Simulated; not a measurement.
# Au2Ir2In8, r2SCAN +U: a self-consistent calculation at fixed positions

Program: an electronic-structure code (development build), plane waves with its own PAW datasets. The cell is a slab in vacuum. It was generated, and needn't be a real material.

## Input

Lengths are in Å, energies in eV and positions fractional. Keys for the starting density, mixing and convergence are left out.

```yaml
crystal:
  lattice:
    - [8.309569, 0.0, 0.0]
    - [0.192464, 8.769066, 0.0]
    - [0.0, 0.0, 19.81458743]
  atoms:
    - { symbol: Au, position: [0.251554, 0.618093, 0.56920679] }
    - { symbol: Au, position: [0.770683, 0.759117, 0.54865965] }
    - { symbol: Ir, position: [0.276589, 0.92112, 0.49350444] }
    - { symbol: Ir, position: [0.775881, 0.243408, 0.42897689] }
    - { symbol: In, position: [0.067073, 0.700277, 0.43101453] }
    - { symbol: In, position: [0.447165, 0.727841, 0.44119097] }
    - { symbol: In, position: [0.559143, 0.410748, 0.50404442] }
    - { symbol: In, position: [0.923061, 0.425196, 0.49316657] }
    - { symbol: In, position: [0.231862, 0.211737, 0.54426938] }
    - { symbol: In, position: [0.764964, 0.158072, 0.57102312] }
    - { symbol: In, position: [0.002685, 0.100632, 0.48301719] }
    - { symbol: In, position: [0.51745, 0.098014, 0.45926962] }
kpoints:
  mp_grid: { grid: [2, 2, 1], shift: [0.5, 0.5, 0.0] }
magnetization:
  spin_polarized: false
scf:
  occupations: { method: fermi_dirac }
  lower_state_search: "off"
hamiltonian:
  pseudopotentials: { kind: paw }
  xc: r2scan
  hubbard:
    projectors: all-electron-ortho-atomic
    sites: [{ species: Ir, l: d, u_eff: 3.37 }]
efield:
  axis: 3
  dipole_correction: true
basis:
  ecutwfc: 500
```

## Result

- Free energy: -95104.1453 eV per cell, -7925.3454 eV per atom (its zero depends on the PAW datasets)
- Energy extrapolated to zero smearing: -95104.0199 eV per cell
- Valence electrons: 176
- k-points at the start of the run: 2
- Spin: not polarised

Electrons near each atom are the smooth valence density's integral over a sphere (radii in Å: Au 1.40, Ir 1.40, In 1.40). The spheres may overlap, only waves up to 11 Å⁻¹ are summed, and the values aren't ionic charges.

| Atom | Electrons |
|---|---|
| Au 1 | 17.65 |
| Au 2 | 17.65 |
| Ir 3 | 16.07 |
| Ir 4 | 16.25 |
| In 5 | 11.28 |
| In 6 | 11.47 |
| In 7 | 11.39 |
| In 8 | 11.57 |
| In 9 | 11.48 |
| In 10 | 11.41 |
| In 11 | 11.73 |
| In 12 | 11.50 |

Eigenvalues of the Hubbard occupation matrices (for one spin):

- Ir 3 5d: 0.80 0.82 0.84 0.87 0.93
- Ir 4 5d: 0.81 0.84 0.87 0.88 0.90

Long-wave Fourier components of the smooth valence density, as its integral over the cell times exp(-iG·r), in electrons:

| h k l | d, Å | Re | Im |
|---|---|---|---|
| 0 0 1 | 19.815 | -165 | -0.12 |
| 0 0 2 | 9.907 | 135 | 0.17 |
| 0 1 0 | 8.769 | 5.24 | -2.51 |
| 1 0 0 | 8.308 | 3.64 | 2.07 |
| 0 1 1 | 8.019 | -8.78 | -0.67 |
| 0 1 -1 | 8.019 | -2.42 | 6.57 |
| 1 0 1 | 7.661 | 0.24 | -0.38 |
| 1 0 -1 | 7.661 | -6.58 | -2.25 |
| 0 0 3 | 6.605 | -93.3 | -0.22 |
| 0 1 2 | 6.566 | 12.4 | 2.56 |
| 0 1 -2 | 6.566 | 0.65 | -11.0 |
| 1 0 2 | 6.366 | -3.79 | -2.61 |
| 1 0 -2 | 6.366 | 7.68 | 1.29 |
| 1 1 0 | 6.098 | 25.3 | -4.55 |

This state isn't known to be the ground state.
